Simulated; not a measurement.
# As4Rh2, PBE0: a self-consistent calculation at fixed positions

Program: an electronic-structure code (development build), plane waves with its own PAW datasets. The cell is a known structure type with other elements put in, at an estimated volume. It was generated, and needn't be a real material.

## Input

Lengths are in Å, energies in eV and positions fractional. Keys for the starting density, mixing and convergence are left out.

```yaml
crystal:
  lattice:
    - [3.7131466, 0.0, 0.0]
    - [0.0, 3.7131466, 0.0]
    - [0.0, 0.0, 7.60502683]
  atoms:
    - { symbol: As, position: [0.0, 0.5, 0.33] }
    - { symbol: As, position: [0.5, 0.0, 0.67] }
    - { symbol: As, position: [0.0, 0.0, 0.0] }
    - { symbol: As, position: [0.5, 0.5, 0.0] }
    - { symbol: Rh, position: [0.0, 0.5, 0.735], spin: 1.0 }
    - { symbol: Rh, position: [0.5, 0.0, 0.265], spin: 1.0 }
kpoints:
  mp_grid: { grid: [3, 3, 1], shift: [0, 0, 0] }
magnetization:
  spin_polarized: true
scf:
  occupations: { method: fermi_dirac }
hamiltonian:
  pseudopotentials: { kind: paw }
  xc: pbe0
basis:
  ecutwfc: 420
```

## Result

The hybrid ran on the mesh above. Its free energy and density were then corrected to a 5×5×3 mesh, by adding the change that a PBE run showed between the two meshes.

- Free energy: -32236.1900 eV per cell, -5372.6983 eV per atom (its zero depends on the PAW datasets)
- Valence electrons: 94
- k-points at the start of the run: 3
- Spin: collinear, with every site's spin moment under 0.01 μB

Electrons near each atom are the smooth valence density's integral over a sphere (radii in Å: As 1.40, Rh 1.40). The spheres may overlap, only waves up to 11 Å⁻¹ are summed, and the values aren't ionic charges.

| Atom | Electrons |
|---|---|
| As 1 | 13.90 |
| As 2 | 13.90 |
| As 3 | 14.14 |
| As 4 | 14.14 |
| Rh 5 | 16.25 |
| Rh 6 | 16.25 |

Long-wave Fourier components of the smooth valence density, as the integral over the cell of the density times exp(-iG·r), in electrons:

| h k l | d, Å | Re | Im |
|---|---|---|---|
| 0 0 1 | 7.605 | 11.3 | 0.00 |
| 0 0 2 | 3.803 | -14.2 | 0.00 |
| 0 1 1 | 3.337 | 0.00 | -4.55 |
| 0 1 -1 | 3.337 | 0.00 | 4.55 |
| 1 0 1 | 3.337 | 0.00 | 4.55 |
| 1 0 -1 | 3.337 | 0.00 | -4.55 |
| 0 1 2 | 2.657 | 0.00 | -12.0 |
| 0 1 -2 | 2.657 | 0.00 | 12.0 |
| 1 0 2 | 2.657 | 0.00 | 12.0 |
| 1 0 -2 | 2.657 | 0.00 | -12.0 |
| 1 1 0 | 2.626 | -18.8 | 0.00 |
| 1 -1 0 | 2.626 | -18.8 | 0.00 |
| 0 0 3 | 2.535 | 40.4 | 0.00 |
| 1 1 1 | 2.482 | 27.3 | 0.00 |

This state isn't known to be the ground state.
